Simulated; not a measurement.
# F6TiK2, a composed functional: a self-consistent calculation at fixed positions

Program: an electronic-structure code (development build), plane waves with its own PAW datasets. The cell is strained, with displaced atoms. It was generated, and needn't be a real material.

## Input

Lengths are in Å, energies in eV and positions fractional. Keys for the starting density, mixing and convergence are left out.

```yaml
crystal:
  lattice:
    - [5.812837, 0.102368, 0.031472]
    - [-2.817765, 4.785028, 0.072202]
    - [0.02564, 0.082726, 4.722721]
  atoms:
    - { symbol: F, position: [0.147401, 0.833931, 0.24817] }
    - { symbol: F, position: [0.154603, 0.31247, 0.250694] }
    - { symbol: F, position: [0.698743, 0.852632, 0.246762] }
    - { symbol: F, position: [0.843771, 0.158315, 0.754958] }
    - { symbol: F, position: [0.308434, 0.163124, 0.753581] }
    - { symbol: F, position: [0.849167, 0.680557, 0.763113] }
    - { symbol: Ti, position: [0.008719, 0.00077, 0.985442] }
    - { symbol: K, position: [0.336561, 0.669622, 0.705628] }
    - { symbol: K, position: [0.679565, 0.342975, 0.295333] }
kpoints:
  mp_grid: { grid: [4, 4, 4], shift: [0.5, 0.0, 0.0] }
magnetization:
  spin_polarized: false
scf:
  occupations: { method: fermi_dirac }
  lower_state_search: "off"
hamiltonian:
  pseudopotentials: { kind: paw }
  xc: { exchange: rpbe, correlation: pbe }
basis:
  ecutwfc: 420
```

## Result

- Free energy: -10462.8619 eV per cell, -1162.5402 eV per atom (its zero depends on the PAW datasets)
- Energy extrapolated to zero smearing: -10462.8619 eV per cell
- Valence electrons: 72
- k-points at the start of the run: 32
- Spin: not polarised

Electrons near each atom are the smooth valence density's integral over a sphere (radii in Å: F 0.96, Ti 1.40, K 1.40). The spheres may overlap, only waves up to 11 Å⁻¹ are summed, and the values aren't ionic charges.

| Atom | Electrons |
|---|---|
| F 1 | 6.71 |
| F 2 | 6.70 |
| F 3 | 6.71 |
| F 4 | 6.72 |
| F 5 | 6.74 |
| F 6 | 6.72 |
| Ti 7 | 11.91 |
| K 8 | 7.83 |
| K 9 | 7.84 |

Long-wave Fourier components of the smooth valence density, as its integral over the cell times exp(-iG·r), in electrons:

| h k l | d, Å | Re | Im |
|---|---|---|---|
| 1 0 0 | 5.059 | 13.4 | 0.06 |
| 1 -1 0 | 4.903 | 11.6 | -0.36 |
| 0 1 0 | 4.832 | 11.0 | -0.05 |
| 0 0 1 | 4.720 | 6.38 | 0.71 |
| 1 0 1 | 3.499 | 11.1 | -0.22 |
| 0 1 1 | 3.438 | 9.09 | 0.89 |
| 1 -1 -1 | 3.417 | 10.1 | -1.36 |
| 1 0 -1 | 3.406 | 8.01 | 0.16 |
| 1 -1 1 | 3.384 | 8.88 | -0.07 |
| 0 1 -1 | 3.318 | 9.40 | -0.31 |
| 2 -1 0 | 2.905 | 6.52 | -2.20 |
| 1 1 0 | 2.861 | 6.27 | -0.07 |
| 1 -2 0 | 2.776 | 5.72 | 1.57 |
| 2 0 0 | 2.530 | -12.8 | 0.02 |

This state isn't known to be the ground state.
